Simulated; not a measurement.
# Sm2S4Rb2, PBE: a self-consistent calculation at fixed positions

Program: an electronic-structure code (development build), plane waves with its own PAW datasets. The cell is strained, with displaced atoms. It was generated, and needn't be a real material.

## Input

Lengths are in Å, energies in eV and positions fractional. Keys for the starting density, mixing and convergence are left out.

```yaml
crystal:
  lattice:
    - [5.992416, 3.534888, -0.082082]
    - [-1.937228, 3.430543, -0.038003]
    - [-0.070693, -2.408624, 7.640616]
  atoms:
    - { symbol: Sm, position: [0.238751, 0.767366, 0.50437], spin: 4.56 }
    - { symbol: Sm, position: [0.781838, 0.245053, 0.52634], spin: 4.56 }
    - { symbol: S, position: [0.103384, 0.317547, 0.695969], spin: 0.6 }
    - { symbol: S, position: [0.637615, 0.844118, 0.694507], spin: 0.6 }
    - { symbol: S, position: [0.402225, 0.144217, 0.313602], spin: 0.6 }
    - { symbol: S, position: [0.864882, 0.649707, 0.315072], spin: 0.6 }
    - { symbol: Rb, position: [0.99178, 0.036631, 0.019256], spin: 0.6 }
    - { symbol: Rb, position: [0.548564, 0.474552, 0.006743], spin: 0.6 }
kpoints:
  mp_grid: { grid: [3, 5, 3], shift: [0.0, 0.0, 0.5] }
magnetization:
  spin_polarized: true
scf:
  occupations: { method: methfessel_paxton, width: 0.2749 }
  lower_state_search: "off"
hamiltonian:
  pseudopotentials: { kind: paw }
  xc: pbe
basis:
  ecutwfc: 420
```

## Result

- Free energy: -26643.7730 eV per cell, -3330.4716 eV per atom (its zero depends on the PAW datasets)
- Valence electrons: 74
- Spin: collinear
- Total spin moment of the cell: about 10.0 μB

Electrons near each atom are the smooth valence density's integral over a sphere (radii in Å: Sm 1.40, S 1.32, Rb 1.40). The spheres may overlap, only waves up to 11 Å⁻¹ are summed, and the values aren't ionic charges. The spin moments are the program's own, from other spheres that don't overlap.

| Atom | Electrons | Spin moment, μB |
|---|---|---|
| Sm 1 | 13.75 | 5.19 |
| Sm 2 | 13.95 | 4.98 |
| S 3 | 5.56 | -0.09 |
| S 4 | 5.43 | -0.12 |
| S 5 | 5.33 | -0.15 |
| S 6 | 5.46 | -0.11 |
| Rb 7 | 7.50 | -0.01 |
| Rb 8 | 7.51 | -0.01 |

Long-wave Fourier components of the smooth valence density, as its integral over the cell times exp(-iG·r), in electrons:

| h k l | d, Å | Re | Im |
|---|---|---|---|
| 0 0 1 | 7.605 | -20.8 | 1.66 |
| 1 0 0 | 6.852 | 3.96 | 4.17 |
| 1 0 -1 | 5.594 | -1.54 | 0.82 |
| 1 0 1 | 4.702 | -4.42 | 3.17 |
| 0 1 -1 | 3.830 | -3.46 | -2.25 |
| 0 0 2 | 3.803 | 19.9 | -5.08 |
| 0 1 0 | 3.796 | 2.08 | -2.39 |
| 1 0 -2 | 3.599 | -0.05 | 2.46 |
| 1 1 -1 | 3.430 | -8.09 | -0.57 |
| 2 0 0 | 3.426 | -8.66 | 0.10 |
| 1 -1 0 | 3.361 | -7.69 | -0.46 |
| 2 0 -1 | 3.348 | 15.4 | -2.18 |
| 1 1 0 | 3.281 | 16.0 | -4.13 |
| 1 -1 1 | 3.263 | 14.6 | -2.35 |

This state isn't known to be the ground state. An open f shell has many self-consistent states, and a run often ends in a higher one.
